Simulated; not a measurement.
# Al2SmZn2, PBE: a self-consistent calculation at fixed positions

Program: an electronic-structure code (development build), plane waves with its own PAW datasets. The cell is a known structure type with other elements put in, then strained and with its atoms displaced. It was generated, and needn't be a real material.

## Input

Lengths are in Å, energies in eV and positions fractional. Keys for the starting density, mixing and convergence are left out.

```yaml
crystal:
  lattice:
    - [0.000611, 4.188568, 0.001811]
    - [4.190309, 0.000611, -8.8e-05]
    - [2.095573, 2.092265, -5.375929]
  atoms:
    - { symbol: Al, position: [0.736134, 0.247803, 0.51378] }
    - { symbol: Al, position: [0.229995, 0.679974, 0.502612] }
    - { symbol: Sm, position: [0.961643, 0.944319, 0.974442] }
    - { symbol: Zn, position: [0.392383, 0.461198, 0.230809] }
    - { symbol: Zn, position: [0.538249, 0.553683, 0.843827] }
kpoints:
  mp_grid: { grid: [5, 5, 4], shift: [0.0, 0.0, 0.5] }
magnetization:
  spin_polarized: true
scf:
  occupations: { method: fermi_dirac }
hamiltonian:
  pseudopotentials: { kind: paw }
  xc: pbe
basis:
  ecutwfc: 420
```

## Result

- Free energy: -15957.6264 eV per cell, -3191.5253 eV per atom (its zero depends on the PAW datasets)
- Energy extrapolated to zero smearing: -15957.4870 eV per cell
- Valence electrons: 46
- k-points at the start of the run: 50
- Spin: collinear
- Total spin moment of the cell: about 5.7 μB

Electrons near each atom are the smooth valence density's integral over a sphere (radii in Å: Al 1.40, Sm 1.40, Zn 1.40). The spheres may overlap, only waves up to 11 Å⁻¹ are summed, and the values aren't ionic charges. The spin moments are the program's own, from other spheres that don't overlap.

| Atom | Electrons | Spin moment, μB |
|---|---|---|
| Al 1 | 2.11 | -0.01 |
| Al 2 | 2.32 | -0.01 |
| Sm 3 | 13.79 | 5.45 |
| Zn 4 | 11.90 | 0.00 |
| Zn 5 | 11.63 | 0.00 |

Long-wave Fourier components of the smooth valence density, as its integral over the cell times exp(-iG·r), in electrons:

| h k l | d, Å | Re | Im |
|---|---|---|---|
| 0 0 1 | 5.377 | 16.2 | 0.55 |
| 0 1 1 | 3.904 | -1.06 | 8.64 |
| 0 1 0 | 3.904 | -8.74 | 4.48 |
| 1 0 0 | 3.904 | -6.28 | -1.14 |
| 1 0 1 | 3.902 | -4.14 | 4.48 |
| 1 1 1 | 2.963 | 20.3 | 4.60 |
| 1 -1 0 | 2.962 | 23.5 | 3.54 |
| 1 0 -1 | 2.725 | 9.33 | 1.35 |
| 0 1 2 | 2.724 | 13.4 | 0.59 |
| 0 1 -1 | 2.724 | 6.82 | 1.29 |
| 1 0 2 | 2.722 | 12.8 | 2.63 |
| 0 0 2 | 2.688 | -2.80 | 7.82 |
| 1 1 0 | 2.596 | 17.7 | 6.17 |
| 1 -1 -1 | 2.595 | 10.1 | -0.66 |

This state isn't known to be the ground state. An open f shell has many self-consistent states, and a run often ends in a higher one.
